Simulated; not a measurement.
# Be2Se8Cu2Rb4, PBE: a self-consistent calculation at fixed positions

Program: an electronic-structure code (development build), plane waves with its own PAW datasets. The cell is a slab in vacuum. It was generated, and needn't be a real material.

## Input

Lengths are in Å, energies in eV and positions fractional. Keys for the starting density, mixing and convergence are left out.

```yaml
crystal:
  lattice:
    - [5.778004, 0.0, 0.0]
    - [-2.873278, 6.80335, 0.0]
    - [0.0, 0.0, 21.289271]
  atoms:
    - { symbol: Be, position: [0.039701, 0.769832, 0.436171] }
    - { symbol: Be, position: [0.550602, 0.269835, 0.150778] }
    - { symbol: Se, position: [0.394195, 0.976751, 0.493132] }
    - { symbol: Se, position: [0.724186, 0.594071, 0.499683] }
    - { symbol: Se, position: [0.164555, 0.554263, 0.360033] }
    - { symbol: Se, position: [0.922566, 0.962261, 0.379135] }
    - { symbol: Se, position: [0.175782, 0.038997, 0.074938] }
    - { symbol: Se, position: [0.903302, 0.494721, 0.07801] }
    - { symbol: Se, position: [0.391822, 0.459706, 0.206682] }
    - { symbol: Se, position: [0.673264, 0.076067, 0.207866] }
    - { symbol: Cu, position: [0.533958, 0.783097, 0.43368] }
    - { symbol: Cu, position: [0.998965, 0.27229, 0.141946] }
    - { symbol: Rb, position: [0.088297, 0.286093, 0.513168] }
    - { symbol: Rb, position: [0.550327, 0.308907, 0.349226] }
    - { symbol: Rb, position: [0.517212, 0.775848, 0.050972] }
    - { symbol: Rb, position: [0.011809, 0.766442, 0.218634] }
kpoints:
  mp_grid: { grid: [4, 3, 1], shift: [0.5, 0.5, 0.0] }
magnetization:
  spin_polarized: false
scf:
  occupations: { method: fermi_dirac }
  lower_state_search: "off"
hamiltonian:
  pseudopotentials: { kind: paw }
  xc: pbe
basis:
  ecutwfc: 420
```

## Result

- Free energy: -70265.2885 eV per cell, -4391.5805 eV per atom (its zero depends on the PAW datasets)
- Energy extrapolated to zero smearing: -70264.9362 eV per cell
- Valence electrons: 206
- k-points at the start of the run: 6
- Spin: not polarised

Electrons near each atom are the smooth valence density's integral over a sphere (radii in Å: Be 1.31, Se 1.40, Cu 1.40, Rb 1.40). The spheres may overlap, only waves up to 11 Å⁻¹ are summed, and the values aren't ionic charges.

| Atom | Electrons |
|---|---|
| Be 1 | 1.93 |
| Be 2 | 1.73 |
| Se 3 | 14.95 |
| Se 4 | 14.93 |
| Se 5 | 14.84 |
| Se 6 | 14.97 |
| Se 7 | 14.78 |
| Se 8 | 14.86 |
| Se 9 | 14.91 |
| Se 10 | 14.99 |
| Cu 11 | 18.52 |
| Cu 12 | 18.48 |
| Rb 13 | 7.44 |
| Rb 14 | 7.46 |
| Rb 15 | 7.44 |
| Rb 16 | 7.46 |

Long-wave Fourier components of the smooth valence density, as its integral over the cell times exp(-iG·r), in electrons:

| h k l | d, Å | Re | Im |
|---|---|---|---|
| 0 0 1 | 21.289 | -26.7 | -112 |
| 0 0 2 | 10.645 | 33.7 | -15.6 |
| 0 0 3 | 7.096 | -48.3 | -56.7 |
| 0 1 0 | 6.803 | -0.04 | 4.59 |
| 0 1 1 | 6.481 | -13.7 | -29.0 |
| 0 1 -1 | 6.481 | 3.27 | -35.5 |
| 0 1 2 | 5.732 | -27.2 | 32.0 |
| 0 1 -2 | 5.732 | 45.5 | 21.2 |
| 1 0 0 | 5.323 | 6.48 | 1.45 |
| 0 0 4 | 5.322 | -6.16 | 15.6 |
| 1 -1 0 | 5.314 | -1.60 | 22.0 |
| 1 0 1 | 5.164 | 28.2 | -15.4 |
| 1 0 -1 | 5.164 | 28.4 | 4.56 |
| 1 -1 1 | 5.156 | 15.8 | -3.95 |

This state isn't known to be the ground state.
